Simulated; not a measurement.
# HgLu, a composed functional: a self-consistent calculation at fixed positions

Program: an electronic-structure code (development build), plane waves with its own PAW datasets. The cell is strained, with displaced atoms. It was generated, and needn't be a real material.

## Input

Lengths are in Å, energies in eV and positions fractional. Keys for the starting density, mixing and convergence are left out.

```yaml
crystal:
  lattice:
    - [3.490982, -0.068725, 0.057925]
    - [-0.068725, 3.540087, 0.040308]
    - [0.057925, 0.040308, 3.501013]
  atoms:
    - { symbol: Hg, position: [0.974548, 0.004075, 0.921037] }
    - { symbol: Lu, position: [0.474092, 0.547452, 0.510869] }
kpoints:
  mp_grid: { grid: [5, 5, 5], shift: [0.0, 0.5, 0.5] }
magnetization:
  spin_polarized: false
scf:
  occupations: { method: gaussian, width: 0.0272 }
  lower_state_search: "off"
hamiltonian:
  pseudopotentials: { kind: paw }
  xc: { exchange: pbe, correlation: pbe }
basis:
  ecutwfc: 420
```

## Result

- Free energy: -28546.3340 eV per cell, -14273.1670 eV per atom (its zero depends on the PAW datasets)
- Energy extrapolated to zero smearing: -28546.3338 eV per cell
- Valence electrons: 45
- k-points at the start of the run: 63
- Spin: not polarised

Electrons near each atom are the smooth valence density's integral over a sphere (radii in Å: Hg 1.40, Lu 1.40). The spheres may overlap, only waves up to 11 Å⁻¹ are summed, and the values aren't ionic charges.

| Atom | Electrons |
|---|---|
| Hg 1 | 18.85 |
| Lu 2 | 22.96 |

Long-wave Fourier components of the smooth valence density, as its integral over the cell times exp(-iG·r), in electrons:

| h k l | d, Å | Re | Im |
|---|---|---|---|
| 0 1 0 | 3.537 | -3.78 | 5.16 |
| 0 0 1 | 3.499 | -6.24 | 7.99 |
| 1 0 0 | 3.487 | -4.51 | -0.78 |
| 1 -1 0 | 2.534 | 24.2 | 8.78 |
| 0 1 1 | 2.518 | 23.6 | -0.70 |
| 1 0 1 | 2.513 | 23.5 | 7.84 |
| 0 1 -1 | 2.458 | 23.5 | -8.51 |
| 1 1 0 | 2.436 | 24.8 | -0.67 |
| 1 0 -1 | 2.429 | 24.0 | 0.08 |
| 1 -1 1 | 2.060 | -5.80 | 0.07 |
| 1 -1 -1 | 2.045 | -3.62 | -8.94 |
| 1 1 1 | 2.038 | -6.25 | 7.24 |
| 1 1 -1 | 1.962 | -5.41 | -1.79 |
| 0 2 0 | 1.769 | 15.2 | -6.42 |

This state isn't known to be the ground state.
